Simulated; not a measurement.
# NiSe, r2SCAN: a self-consistent calculation at fixed positions

Program: an electronic-structure code (development build), plane waves with its own PAW datasets. The cell is a known structure type with other elements put in, at an estimated volume. It was generated, and needn't be a real material.

## Input

Lengths are in Å, energies in eV and positions fractional. Keys for the starting density, mixing and convergence are left out.

```yaml
crystal:
  lattice:
    - [0.0, 2.66080629, 2.66080629]
    - [2.66080629, 0.0, 2.66080629]
    - [2.66080629, 2.66080629, 0.0]
  atoms:
    - { symbol: Ni, position: [0.0, 0.0, 0.0], spin: 2.0 }
    - { symbol: Se, position: [0.5, 0.5, 0.5] }
kpoints:
  mp_grid: { grid: [6, 6, 6], shift: [0.0, 0.0, 0.0] }
magnetization:
  spin_polarized: true
scf:
  occupations: { method: fermi_dirac, width: 0.0781 }
hamiltonian:
  pseudopotentials: { kind: paw }
  xc: r2scan
basis:
  ecutwfc: 500
```

## Result

- Free energy: -11323.5943 eV per cell, -5661.7972 eV per atom (its zero depends on the PAW datasets)
- Energy extrapolated to zero smearing: -11323.5813 eV per cell
- Valence electrons: 34
- k-points at the start of the run: 16
- Spin: collinear
- Total spin moment of the cell: about 1.5 μB

Electrons near each atom are the smooth valence density's integral over a sphere (radii in Å: Ni 1.38, Se 1.40). The spheres may overlap, only waves up to 11 Å⁻¹ are summed, and the values aren't ionic charges. The spin moments are the program's own, from other spheres that don't overlap.

| Atom | Electrons | Spin moment, μB |
|---|---|---|
| Ni 1 | 17.14 | 1.31 |
| Se 2 | 15.08 | 0.13 |

Long-wave Fourier components of the smooth valence density, as the integral over the cell of the density times exp(-iG·r), in electrons:

| h k l | d, Å | Re | Im |
|---|---|---|---|
| 0 0 1 | 3.072 | 2.60 | 0.00 |
| 0 1 0 | 3.072 | 2.60 | 0.00 |
| 1 0 0 | 3.072 | 2.60 | 0.00 |
| 1 1 1 | 3.072 | 2.60 | 0.00 |
| 0 1 1 | 2.661 | 22.7 | 0.00 |
| 1 0 1 | 2.661 | 22.7 | 0.00 |
| 1 1 0 | 2.661 | 22.7 | 0.00 |
| 1 1 2 | 1.881 | 17.3 | 0.00 |
| 1 2 1 | 1.881 | 17.3 | 0.00 |
| 1 -1 0 | 1.881 | 17.3 | 0.00 |
| 2 1 1 | 1.881 | 17.3 | 0.00 |
| 0 1 -1 | 1.881 | 17.3 | 0.00 |
| 1 0 -1 | 1.881 | 17.3 | 0.00 |
| 0 1 2 | 1.605 | 2.47 | 0.00 |

This state isn't known to be the ground state.
